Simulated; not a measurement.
# Al2Gd, r2SCAN: a self-consistent calculation at fixed positions

Program: an electronic-structure code (development build), plane waves with its own PAW datasets. The cell is a known structure type with other elements put in, at an estimated volume. It was generated, and needn't be a real material.

## Input

Lengths are in Å, energies in eV and positions fractional. Keys for the starting density, mixing and convergence are left out.

```yaml
crystal:
  lattice:
    - [4.31278, 0.0, 0.0]
    - [-2.15639, 3.734977, 0.0]
    - [0.0, 0.0, 4.090654]
  atoms:
    - { symbol: Al, position: [0.3333, 0.6667, 0.5] }
    - { symbol: Al, position: [0.6666, 0.3333, 0.5] }
    - { symbol: Gd, position: [0.0, 0.0, 0.0] }
kpoints:
  mp_grid: { grid: [5, 5, 5], shift: [0.0, 0.0, 0.0] }
magnetization:
  spin_polarized: false
scf:
  occupations: { method: fermi_dirac, width: 0.0183 }
  lower_state_search: standard
hamiltonian:
  pseudopotentials: { kind: paw }
  xc: r2scan
basis:
  ecutwfc: 500
```

## Result

- Free energy: -10420.1746 eV per cell, -3473.3915 eV per atom (its zero depends on the PAW datasets)
- Energy extrapolated to zero smearing: -10420.1710 eV per cell
- Valence electrons: 24
- k-points at the start of the run: 63 (the crystal's symmetry wasn't imposed)
- Spin: not polarised

Electrons near each atom are the smooth valence density's integral over a sphere (radii in Å: Al 1.40, Gd 1.40). The spheres may overlap, only waves up to 11 Å⁻¹ are summed, and the values aren't ionic charges.

| Atom | Electrons |
|---|---|
| Al 1 | 2.27 |
| Al 2 | 2.27 |
| Gd 3 | 15.83 |

Long-wave Fourier components of the smooth valence density, as the integral over the cell of the density times exp(-iG·r), in electrons:

| h k l | d, Å | Re | Im |
|---|---|---|---|
| 0 0 1 | 4.091 | 10.5 | 0.00 |
| 1 0 0 | 3.735 | 11.3 | 0.00 |
| 1 -1 0 | 3.735 | 11.3 | 0.00 |
| 0 1 0 | 3.735 | 11.3 | 0.00 |
| 1 0 1 | 2.758 | 10.1 | 0.00 |
| 1 0 -1 | 2.758 | 10.1 | 0.00 |
| 1 -1 1 | 2.758 | 10.1 | 0.00 |
| 1 -1 -1 | 2.758 | 10.1 | 0.00 |
| 0 1 1 | 2.758 | 10.1 | 0.00 |
| 0 1 -1 | 2.758 | 10.1 | 0.00 |
| 2 -1 0 | 2.156 | 7.17 | 0.00 |
| 1 1 0 | 2.156 | 7.17 | 0.00 |
| 1 -2 0 | 2.156 | 7.17 | 0.00 |
| 0 0 2 | 2.045 | 6.78 | 0.00 |

This state isn't known to be the ground state. Spin polarisation was switched off, and a magnetic state may lie much lower.
